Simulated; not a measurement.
# Ni6C2, PBE: a self-consistent calculation at fixed positions

Program: an electronic-structure code (development build), plane waves with its own PAW datasets. The cell matches entry 1528750 of the Crystallography Open Database, at 1.018 times its volume per atom.

## Input

Lengths are in Å, energies in eV and positions fractional. Keys for the starting density, mixing and convergence are left out.

```yaml
crystal:
  lattice:
    - [4.580274, 0.0, 0.0]
    - [-2.290137, 3.96664, 0.0]
    - [-2.290137, 1.322213, 4.332469]
  atoms:
    - { symbol: Ni, position: [0.5833, 0.75, 0.75] }
    - { symbol: Ni, position: [0.25, 0.0833, 0.75] }
    - { symbol: Ni, position: [0.9167, 0.4167, 0.75] }
    - { symbol: Ni, position: [0.4167, 0.25, 0.25] }
    - { symbol: Ni, position: [0.75, 0.9167, 0.25] }
    - { symbol: Ni, position: [0.0833, 0.5833, 0.25] }
    - { symbol: C, position: [0.0, 0.0, 0.0] }
    - { symbol: C, position: [0.5, 0.5, 0.5] }
kpoints:
  mp_grid: { grid: [5, 5, 4], shift: [0.0, 0.0, 0.0] }
magnetization:
  spin_polarized: false
scf:
  occupations: { method: fermi_dirac }
  lower_state_search: "off"
hamiltonian:
  pseudopotentials: { kind: paw }
  xc: pbe
basis:
  ecutwfc: 420
```

## Result

- Free energy: -35539.8137 eV per cell, -4442.4767 eV per atom (its zero depends on the PAW datasets)
- Energy extrapolated to zero smearing: -35539.7255 eV per cell
- Valence electrons: 116
- k-points at the start of the run: 33
- Spin: not polarised

Electrons near each atom are the smooth valence density's integral over a sphere (radii in Å: Ni 1.38, C 1.06). The spheres may overlap, only waves up to 11 Å⁻¹ are summed, and the values aren't ionic charges.

| Atom | Electrons |
|---|---|
| Ni 1 | 18.28 |
| Ni 2 | 18.28 |
| Ni 3 | 18.28 |
| Ni 4 | 18.28 |
| Ni 5 | 18.28 |
| Ni 6 | 18.28 |
| C 7 | 4.30 |
| C 8 | 4.30 |

Long-wave Fourier components of the smooth valence density, as its integral over the cell times exp(-iG·r), in electrons:

| h k l | d, Å | Re | Im |
|---|---|---|---|
| 1 0 -1 | 3.386 | 5.17 | 0.00 |
| 1 -1 0 | 3.386 | 5.17 | 0.00 |
| 0 1 1 | 3.386 | 5.17 | 0.00 |
| 0 1 -1 | 2.514 | 3.60 | 0.00 |
| 1 0 1 | 2.514 | 3.60 | 0.00 |
| 1 -1 -2 | 2.514 | 3.60 | 0.00 |
| 1 -2 -1 | 2.290 | -31.6 | 0.00 |
| 2 -1 -1 | 2.290 | -31.6 | 0.00 |
| 1 1 0 | 2.290 | -31.6 | 0.00 |
| 0 0 2 | 2.166 | -64.0 | 0.00 |
| 2 -1 0 | 2.025 | -54.9 | 0.00 |
| 1 1 1 | 2.025 | 54.9 | 0.00 |
| 1 -2 0 | 2.025 | 54.9 | 0.00 |
| 2 -1 -2 | 2.025 | 54.9 | 0.00 |

This state isn't known to be the ground state.
